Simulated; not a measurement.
# Lu2H6SnO6, a composed functional: a self-consistent calculation at fixed positions

Program: an electronic-structure code (development build), plane waves with its own PAW datasets. The cell is a known structure type with other elements put in, at an estimated volume. It was generated, and needn't be a real material.

## Input

Lengths are in Å, energies in eV and positions fractional. Keys for the starting density, mixing and convergence are left out.

```yaml
crystal:
  lattice:
    - [3.054324, 1.763419, 4.855642]
    - [-3.054324, 1.763419, 4.855642]
    - [0.0, -3.526828, 4.855642]
  atoms:
    - { symbol: Lu, position: [0.3322, 0.3322, 0.3322] }
    - { symbol: Lu, position: [0.6678, 0.6678, 0.6678] }
    - { symbol: H, position: [0.410708, 0.174656, 0.858802] }
    - { symbol: H, position: [0.858802, 0.410708, 0.174656] }
    - { symbol: H, position: [0.174656, 0.858802, 0.410708] }
    - { symbol: H, position: [0.589292, 0.825344, 0.141198] }
    - { symbol: H, position: [0.141198, 0.589292, 0.825344] }
    - { symbol: H, position: [0.825344, 0.141198, 0.589292] }
    - { symbol: Sn, position: [0.0, 0.0, 0.0] }
    - { symbol: O, position: [0.3692, 0.0837, 0.7886] }
    - { symbol: O, position: [0.7886, 0.3692, 0.0837] }
    - { symbol: O, position: [0.0837, 0.7886, 0.3692] }
    - { symbol: O, position: [0.6308, 0.9163, 0.2114] }
    - { symbol: O, position: [0.2114, 0.6308, 0.9163] }
    - { symbol: O, position: [0.9163, 0.2114, 0.6308] }
kpoints:
  mp_grid: { grid: [4, 4, 4], shift: [0.5, 0.5, 0.5] }
magnetization:
  spin_polarized: false
scf:
  occupations: { method: fermi_dirac }
  lower_state_search: "off"
hamiltonian:
  pseudopotentials: { kind: paw }
  xc: { exchange: pbe, correlation: lda }
basis:
  ecutwfc: 420
```

## Result

- Free energy: -39263.5607 eV per cell, -2617.5707 eV per atom (its zero depends on the PAW datasets)
- Energy extrapolated to zero smearing: -39263.4658 eV per cell
- Valence electrons: 106
- k-points at the start of the run: 12
- Spin: not polarised

Electrons near each atom are the smooth valence density's integral over a sphere (radii in Å: Lu 1.40, H 0.66, Sn 1.40, O 0.95). The spheres may overlap, only waves up to 11 Å⁻¹ are summed, and the values aren't ionic charges.

| Atom | Electrons |
|---|---|
| Lu 1 | 22.86 |
| Lu 2 | 22.86 |
| H 3 | 0.99 |
| H 4 | 0.99 |
| H 5 | 0.99 |
| H 6 | 0.99 |
| H 7 | 0.99 |
| H 8 | 0.99 |
| Sn 9 | 12.65 |
| O 10 | 5.87 |
| O 11 | 5.87 |
| O 12 | 5.87 |
| O 13 | 5.87 |
| O 14 | 5.87 |
| O 15 | 5.87 |

Long-wave Fourier components of the smooth valence density, as its integral over the cell times exp(-iG·r), in electrons:

| h k l | d, Å | Re | Im |
|---|---|---|---|
| 0 0 1 | 4.973 | -4.95 | 0.00 |
| 1 0 0 | 4.973 | -4.95 | 0.00 |
| 0 1 0 | 4.973 | -4.95 | 0.00 |
| 1 1 1 | 4.856 | 50.5 | 0.00 |
| 1 1 0 | 4.280 | -7.41 | 0.00 |
| 0 1 1 | 4.280 | -7.41 | 0.00 |
| 1 0 1 | 4.280 | -7.41 | 0.00 |
| 0 1 -1 | 3.054 | 29.2 | 0.00 |
| 1 0 -1 | 3.054 | 29.2 | 0.00 |
| 1 -1 0 | 3.054 | 29.2 | 0.00 |
| 1 1 2 | 3.000 | -10.9 | 0.00 |
| 1 2 1 | 3.000 | -10.9 | 0.00 |
| 2 1 1 | 3.000 | -10.9 | 0.00 |
| 1 1 -1 | 2.603 | -13.5 | 0.00 |

This state isn't known to be the ground state.
